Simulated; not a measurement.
# NaAg2S4Sb, PBE: a self-consistent calculation at fixed positions

Program: an electronic-structure code (development build), plane waves with its own PAW datasets. The cell is a known structure type with other elements put in, at an estimated volume. It was generated, and needn't be a real material.

## Input

Lengths are in Å, energies in eV and positions fractional. Keys for the starting density, mixing and convergence are left out.

```yaml
crystal:
  lattice:
    - [-3.34697, 3.34697, 4.101327]
    - [3.34697, -3.34697, 4.101327]
    - [3.34697, 3.34697, -4.101327]
  atoms:
    - { symbol: Na, position: [0.0, 0.0, 0.0] }
    - { symbol: Ag, position: [0.75, 0.25, 0.5] }
    - { symbol: Ag, position: [0.25, 0.75, 0.5] }
    - { symbol: S, position: [0.857, 0.459, 0.0] }
    - { symbol: S, position: [0.541, 0.541, 0.398] }
    - { symbol: S, position: [0.459, 0.857, 0.0] }
    - { symbol: S, position: [0.143, 0.143, 0.602] }
    - { symbol: Sb, position: [0.5, 0.5, 0.0] }
kpoints:
  mp_grid: { grid: [4, 4, 4], shift: [0.5, 0.5, 0.5] }
magnetization:
  spin_polarized: false
scf:
  occupations: { method: fermi_dirac }
  lower_state_search: "off"
hamiltonian:
  pseudopotentials: { kind: paw }
  xc: pbe
total_charge: -1
basis:
  ecutwfc: 420
```

## Result

- Free energy: -26753.5250 eV per cell, -3344.1906 eV per atom (its zero depends on the PAW datasets)
- Energy extrapolated to zero smearing: -26753.4755 eV per cell
- Valence electrons: 87
- k-points at the start of the run: 11
- Spin: not polarised

Electrons near each atom are the smooth valence density's integral over a sphere (radii in Å: Na 1.40, Ag 1.40, S 1.32, Sb 1.40). The spheres may overlap, only waves up to 11 Å⁻¹ are summed, and the values aren't ionic charges.

| Atom | Electrons |
|---|---|
| Na 1 | 8.16 |
| Ag 2 | 18.13 |
| Ag 3 | 18.13 |
| S 4 | 5.52 |
| S 5 | 5.52 |
| S 6 | 5.52 |
| S 7 | 5.52 |
| Sb 8 | 13.61 |

Long-wave Fourier components of the smooth valence density, as its integral over the cell times exp(-iG·r), in electrons:

| h k l | d, Å | Re | Im |
|---|---|---|---|
| 0 1 0 | 5.186 | -7.45 | 0.00 |
| 0 1 -1 | 5.186 | -7.45 | 0.00 |
| 1 0 0 | 5.186 | -7.45 | 0.00 |
| 1 0 -1 | 5.186 | -7.45 | 0.00 |
| 0 0 1 | 4.733 | -10.8 | 0.00 |
| 1 -1 0 | 4.733 | -10.8 | 0.00 |
| 1 1 -1 | 4.101 | -18.2 | 0.00 |
| 1 -1 1 | 3.347 | 33.5 | 0.00 |
| 1 -1 -1 | 3.347 | 33.5 | 0.00 |
| 2 0 -1 | 3.100 | 41.1 | 9.28 |
| 0 2 -1 | 3.100 | 41.1 | 9.28 |
| 1 1 0 | 3.100 | 41.1 | -9.28 |
| 1 1 -2 | 3.100 | 41.1 | -9.28 |
| 0 1 1 | 2.812 | -0.63 | 4.61 |

This state isn't known to be the ground state.
